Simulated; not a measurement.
# Rb2PbCl6, PBE: a self-consistent calculation at fixed positions

Program: an electronic-structure code (development build), plane waves with its own PAW datasets. The cell is a known structure type with other elements put in, at an estimated volume, with no exact symmetry. It was generated, and needn't be a real material.

## Input

Lengths are in Å, energies in eV and positions fractional. Keys for the starting density, mixing and convergence are left out.

```yaml
crystal:
  lattice:
    - [0.07133225, 5.09129819, 5.1078346]
    - [5.10871819, 0.10456998, 5.07459686]
    - [5.11656759, 5.06590985, 0.09672059]
  atoms:
    - { symbol: Rb, position: [0.251669, 0.244265, 0.256355] }
    - { symbol: Rb, position: [0.749872, 0.747969, 0.752501] }
    - { symbol: Pb, position: [0.003986, 0.011783, 0.99376] }
    - { symbol: Cl, position: [0.751942, 0.238285, 0.241067] }
    - { symbol: Cl, position: [0.244221, 0.75412, 0.246274] }
    - { symbol: Cl, position: [0.227995, 0.759465, 0.766538] }
    - { symbol: Cl, position: [0.754968, 0.237742, 0.770839] }
    - { symbol: Cl, position: [0.234789, 0.236238, 0.766459] }
    - { symbol: Cl, position: [0.757539, 0.76348, 0.234651] }
kpoints:
  mp_grid: { grid: [3, 3, 3], shift: [0.0, 0.5, 0.5] }
magnetization:
  spin_polarized: false
scf:
  occupations: { method: fermi_dirac, width: 0.0265 }
hamiltonian:
  pseudopotentials: { kind: paw }
  xc: pbe
basis:
  ecutwfc: 420
```

## Result

- Free energy: -24928.8752 eV per cell, -2769.8750 eV per atom (its zero depends on the PAW datasets)
- Energy extrapolated to zero smearing: -24928.8752 eV per cell
- Valence electrons: 74
- k-points at the start of the run: 14
- Spin: not polarised

Electrons near each atom are the smooth valence density's integral over a sphere (radii in Å: Rb 1.40, Pb 1.40, Cl 1.28). The spheres may overlap, only waves up to 11 Å⁻¹ are summed, and the values aren't ionic charges.

| Atom | Electrons |
|---|---|
| Rb 1 | 7.44 |
| Rb 2 | 7.44 |
| Pb 3 | 12.30 |
| Cl 4 | 6.26 |
| Cl 5 | 6.23 |
| Cl 6 | 6.25 |
| Cl 7 | 6.28 |
| Cl 8 | 6.31 |
| Cl 9 | 6.23 |

Long-wave Fourier components of the smooth valence density, as the integral over the cell of the density times exp(-iG·r), in electrons:

| h k l | d, Å | Re | Im |
|---|---|---|---|
| 1 1 1 | 5.935 | 13.7 | -0.57 |
| 1 0 0 | 5.825 | 13.4 | -0.16 |
| 0 0 1 | 5.785 | 14.2 | 0.30 |
| 0 1 0 | 5.772 | 13.8 | -0.72 |
| 0 1 1 | 5.076 | 8.86 | -0.49 |
| 1 1 0 | 5.041 | 8.82 | -0.50 |
| 1 0 1 | 5.025 | 8.79 | 1.80 |
| 2 1 1 | 3.605 | 10.1 | -0.13 |
| 1 2 1 | 3.599 | 10.1 | -1.67 |
| 1 1 2 | 3.599 | 10.2 | 0.10 |
| 1 0 -1 | 3.555 | 10.2 | -0.83 |
| 1 -1 0 | 3.544 | 10.0 | 0.04 |
| 0 1 -1 | 3.514 | 10.0 | -0.90 |
| 1 2 2 | 3.087 | 6.86 | -0.81 |

This state isn't known to be the ground state.
